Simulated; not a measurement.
# Mg2In4Pt8, r2SCAN: a self-consistent calculation at fixed positions

Program: an electronic-structure code (development build), plane waves with its own PAW datasets. The cell is a known structure type with other elements put in, then strained and with its atoms displaced. It was generated, and needn't be a real material.

## Input

Lengths are in Å, energies in eV and positions fractional. Keys for the starting density, mixing and convergence are left out.

```yaml
crystal:
  lattice:
    - [-0.021136, 5.162275, 5.120781]
    - [5.227067, -0.019581, 5.119227]
    - [5.206062, 5.139715, 0.001424]
  atoms:
    - { symbol: Mg, position: [0.989222, 0.995189, 0.004981] }
    - { symbol: Mg, position: [0.258012, 0.211836, 0.273414] }
    - { symbol: In, position: [0.642963, 0.630683, 0.607887] }
    - { symbol: In, position: [0.112344, 0.614515, 0.63474] }
    - { symbol: In, position: [0.622709, 0.660856, 0.110429] }
    - { symbol: In, position: [0.615183, 0.116457, 0.636023] }
    - { symbol: Pt, position: [0.394459, 0.370975, 0.366194] }
    - { symbol: Pt, position: [0.381182, 0.865673, 0.895166] }
    - { symbol: Pt, position: [0.400659, 0.373374, 0.839204] }
    - { symbol: Pt, position: [0.881284, 0.387769, 0.891203] }
    - { symbol: Pt, position: [0.829624, 0.40664, 0.38494] }
    - { symbol: Pt, position: [0.828212, 0.891732, 0.873943] }
    - { symbol: Pt, position: [0.38808, 0.833633, 0.3769] }
    - { symbol: Pt, position: [0.849644, 0.853904, 0.403095] }
kpoints:
  mp_grid: { grid: [3, 3, 3], shift: [0.0, 0.5, 0.5] }
magnetization:
  spin_polarized: false
scf:
  occupations: { method: fermi_dirac, width: 0.1218 }
  lower_state_search: "off"
hamiltonian:
  pseudopotentials: { kind: paw }
  xc: r2scan
basis:
  ecutwfc: 500
```

## Result

- Free energy: -126585.4827 eV per cell, -9041.8202 eV per atom (its zero depends on the PAW datasets)
- Energy extrapolated to zero smearing: -126585.3771 eV per cell
- Valence electrons: 216
- k-points at the start of the run: 14
- Spin: not polarised

Electrons near each atom are the smooth valence density's integral over a sphere (radii in Å: Mg 1.40, In 1.40, Pt 1.40). The spheres may overlap, only waves up to 11 Å⁻¹ are summed, and the values aren't ionic charges.

| Atom | Electrons |
|---|---|
| Mg 1 | 9.73 |
| Mg 2 | 9.57 |
| In 3 | 12.34 |
| In 4 | 12.00 |
| In 5 | 12.51 |
| In 6 | 12.23 |
| Pt 7 | 17.06 |
| Pt 8 | 17.20 |
| Pt 9 | 17.12 |
| Pt 10 | 17.17 |
| Pt 11 | 17.19 |
| Pt 12 | 17.41 |
| Pt 13 | 17.32 |
| Pt 14 | 17.35 |

Long-wave Fourier components of the smooth valence density, as its integral over the cell times exp(-iG·r), in electrons:

| h k l | d, Å | Re | Im |
|---|---|---|---|
| 1 0 0 | 5.985 | -19.2 | 19.6 |
| 0 1 0 | 5.983 | -9.29 | 15.2 |
| 1 1 1 | 5.953 | -14.5 | -14.3 |
| 0 0 1 | 5.951 | -9.48 | 9.34 |
| 0 1 1 | 5.227 | 11.5 | -0.41 |
| 1 0 1 | 5.161 | 0.36 | 1.63 |
| 1 1 0 | 5.119 | -7.38 | -1.34 |
| 1 -1 0 | 3.687 | 15.7 | -0.41 |
| 1 1 2 | 3.658 | 15.0 | -12.2 |
| 1 0 -1 | 3.657 | 16.8 | -3.47 |
| 1 2 1 | 3.657 | 15.5 | -0.08 |
| 2 1 1 | 3.635 | 16.8 | -4.94 |
| 0 1 -1 | 3.633 | 16.0 | -1.09 |
| 1 -1 -1 | 3.150 | 14.5 | 24.1 |

This state isn't known to be the ground state.
